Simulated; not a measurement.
# Cu2Si2Sr, PBE: a self-consistent calculation at fixed positions

Program: an electronic-structure code (development build), plane waves with its own PAW datasets. The cell matches entry 7222656 of the Crystallography Open Database, at 1.010 times its volume per atom.

## Input

Lengths are in Å, energies in eV and positions fractional. Keys for the starting density, mixing and convergence are left out.

```yaml
crystal:
  lattice:
    - [0.0, 4.213503, 0.0]
    - [4.213503, 0.0, 0.0]
    - [2.106752, 2.106752, -5.016076]
  atoms:
    - { symbol: Cu, position: [0.75, 0.25, 0.5] }
    - { symbol: Cu, position: [0.25, 0.75, 0.5] }
    - { symbol: Si, position: [0.379, 0.379, 0.242] }
    - { symbol: Si, position: [0.621, 0.621, 0.758] }
    - { symbol: Sr, position: [0.0, 0.0, 0.0] }
kpoints:
  mp_grid: { grid: [5, 5, 4], shift: [0.0, 0.0, 0.5] }
magnetization:
  spin_polarized: false
scf:
  occupations: { method: fermi_dirac }
  lower_state_search: "off"
hamiltonian:
  pseudopotentials: { kind: paw }
  xc: pbe
basis:
  ecutwfc: 420
```

## Result

- Free energy: -18067.9835 eV per cell, -3613.5967 eV per atom (its zero depends on the PAW datasets)
- Energy extrapolated to zero smearing: -18067.9527 eV per cell
- Valence electrons: 56
- k-points at the start of the run: 30
- Spin: not polarised

Electrons near each atom are the smooth valence density's integral over a sphere (radii in Å: Cu 1.40, Si 1.40, Sr 1.40). The spheres may overlap, only waves up to 11 Å⁻¹ are summed, and the values aren't ionic charges.

| Atom | Electrons |
|---|---|
| Cu 1 | 18.62 |
| Cu 2 | 18.62 |
| Si 3 | 3.49 |
| Si 4 | 3.49 |
| Sr 5 | 8.14 |

Long-wave Fourier components of the smooth valence density, as its integral over the cell times exp(-iG·r), in electrons:

| h k l | d, Å | Re | Im |
|---|---|---|---|
| 0 0 1 | 5.016 | -26.7 | 0.00 |
| 0 1 0 | 3.885 | 3.29 | 0.00 |
| 0 1 1 | 3.885 | 3.29 | 0.00 |
| 1 0 0 | 3.885 | 3.29 | 0.00 |
| 1 0 1 | 3.885 | 3.29 | 0.00 |
| 1 1 1 | 2.979 | -22.4 | 0.00 |
| 1 -1 0 | 2.979 | -22.4 | 0.00 |
| 0 1 2 | 2.619 | 4.69 | 0.00 |
| 0 1 -1 | 2.619 | 4.69 | 0.00 |
| 1 0 2 | 2.619 | 4.69 | 0.00 |
| 1 0 -1 | 2.619 | 4.69 | 0.00 |
| 1 1 0 | 2.562 | 30.6 | 0.00 |
| 1 1 2 | 2.562 | 30.6 | 0.00 |
| 1 -1 1 | 2.562 | 30.6 | 0.00 |

This state isn't known to be the ground state.
